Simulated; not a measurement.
# Ni8B8Y6C6, a composed functional: a self-consistent calculation at fixed positions

Program: an electronic-structure code (development build), plane waves with its own PAW datasets. The cell is a slab in vacuum. It was generated, and needn't be a real material.

## Input

Lengths are in Å, energies in eV and positions fractional. Keys for the starting density, mixing and convergence are left out.

```yaml
crystal:
  lattice:
    - [3.61345, 0.0, 0.0]
    - [0.051829, -3.71578, 0.0]
    - [0.0, 0.0, 41.68358029]
  atoms:
    - { symbol: Ni, position: [0.062585, 0.615576, 0.45256897] }
    - { symbol: Ni, position: [0.561832, 0.197668, 0.76580343] }
    - { symbol: Ni, position: [0.562975, 0.114027, 0.45711936] }
    - { symbol: Ni, position: [0.00695, 0.681692, 0.76986646] }
    - { symbol: Ni, position: [0.49314, 0.034614, 0.26552862] }
    - { symbol: Ni, position: [0.101846, 0.643323, 0.57964116] }
    - { symbol: Ni, position: [0.000505, 0.556879, 0.26330866] }
    - { symbol: Ni, position: [0.530033, 0.201579, 0.58241834] }
    - { symbol: B, position: [0.504129, 0.619616, 0.42553631] }
    - { symbol: B, position: [0.095002, 0.244568, 0.73740696] }
    - { symbol: B, position: [0.023168, 0.102553, 0.30246135] }
    - { symbol: B, position: [0.556282, 0.668526, 0.60284474] }
    - { symbol: B, position: [0.00314, 0.127568, 0.48036924] }
    - { symbol: B, position: [0.557775, 0.696983, 0.79608278] }
    - { symbol: B, position: [0.529793, 0.523821, 0.23742457] }
    - { symbol: B, position: [0.981857, 0.213986, 0.55196111] }
    - { symbol: "Y", position: [0.051511, 0.011514, 0.20391723] }
    - { symbol: "Y", position: [0.602103, 0.620839, 0.51420961] }
    - { symbol: C, position: [0.528132, 0.577525, 0.38735511] }
    - { symbol: C, position: [0.060455, 0.208785, 0.70457543] }
    - { symbol: C, position: [0.031395, 0.020454, 0.33322725] }
    - { symbol: C, position: [0.483007, 0.576655, 0.64312893] }
    - { symbol: C, position: [0.519935, 0.527026, 0.20707049] }
    - { symbol: C, position: [0.04339, 0.137163, 0.51792823] }
    - { symbol: "Y", position: [0.579072, 0.571115, 0.32968896] }
    - { symbol: "Y", position: [0.028679, 0.199532, 0.64497767] }
    - { symbol: "Y", position: [0.100913, 0.100848, 0.39375263] }
    - { symbol: "Y", position: [0.534173, 0.68429, 0.70613744] }
kpoints:
  mp_grid: { grid: [5, 5, 1], shift: [0.5, 0.5, 0.0] }
magnetization:
  spin_polarized: false
scf:
  occupations: { method: methfessel_paxton, width: 0.2972 }
  lower_state_search: "off"
hamiltonian:
  pseudopotentials: { kind: paw }
  xc:
    exchange: { pbe: { weight: 1.0, kappa: 0.539, mu: 0.1919 } }
    correlation: pbe
efield:
  axis: 3
  dipole_correction: true
basis:
  ecutwfc: 420
```

## Result

- Free energy: -72289.9844 eV per cell, -2581.7852 eV per atom (its zero depends on the PAW datasets)
- Energy extrapolated to zero smearing: -72289.9864 eV per cell
- Valence electrons: 258
- k-points at the start of the run: 13
- Spin: not polarised

Electrons near each atom are the smooth valence density's integral over a sphere (radii in Å: Ni 1.38, B 1.15, Y 1.40, C 1.06). The spheres may overlap, only waves up to 11 Å⁻¹ are summed, and the values aren't ionic charges.

| Atom | Electrons |
|---|---|
| Ni 1 | 18.02 |
| Ni 2 | 17.80 |
| Ni 3 | 18.06 |
| Ni 4 | 17.84 |
| Ni 5 | 17.73 |
| Ni 6 | 18.11 |
| Ni 7 | 17.81 |
| Ni 8 | 18.10 |
| B 9 | 3.10 |
| B 10 | 3.48 |
| B 11 | 3.47 |
| B 12 | 3.12 |
| B 13 | 3.30 |
| B 14 | 2.41 |
| B 15 | 3.84 |
| B 16 | 3.28 |
| Y 17 | 8.84 |
| Y 18 | 8.98 |
| C 19 | 3.81 |
| C 20 | 4.05 |
| C 21 | 4.16 |
| C 22 | 3.73 |
| C 23 | 4.16 |
| C 24 | 4.15 |
| Y 25 | 8.97 |
| Y 26 | 9.09 |
| Y 27 | 8.98 |
| Y 28 | 8.93 |

Long-wave Fourier components of the smooth valence density, as its integral over the cell times exp(-iG·r), in electrons:

| h k l | d, Å | Re | Im |
|---|---|---|---|
| 0 0 1 | 41.684 | -119 | -0.76 |
| 0 0 2 | 20.842 | -42.7 | -1.74 |
| 0 0 3 | 13.895 | -10.5 | 8.06 |
| 0 0 4 | 10.421 | 64.3 | -11.0 |
| 0 0 5 | 8.337 | 24.8 | -9.46 |
| 0 0 6 | 6.947 | -72.6 | 41.4 |
| 0 0 7 | 5.955 | 15.3 | -34.1 |
| 0 0 8 | 5.210 | 3.79 | 6.55 |
| 0 0 9 | 4.631 | 31.0 | -31.6 |
| 0 0 10 | 4.168 | -27.8 | 63.4 |
| 0 0 11 | 3.789 | -3.44 | -11.0 |
| 0 1 0 | 3.716 | -9.11 | -1.85 |
| 0 1 1 | 3.701 | 12.3 | -3.99 |
| 0 1 -1 | 3.701 | 1.54 | 13.1 |

This state isn't known to be the ground state.
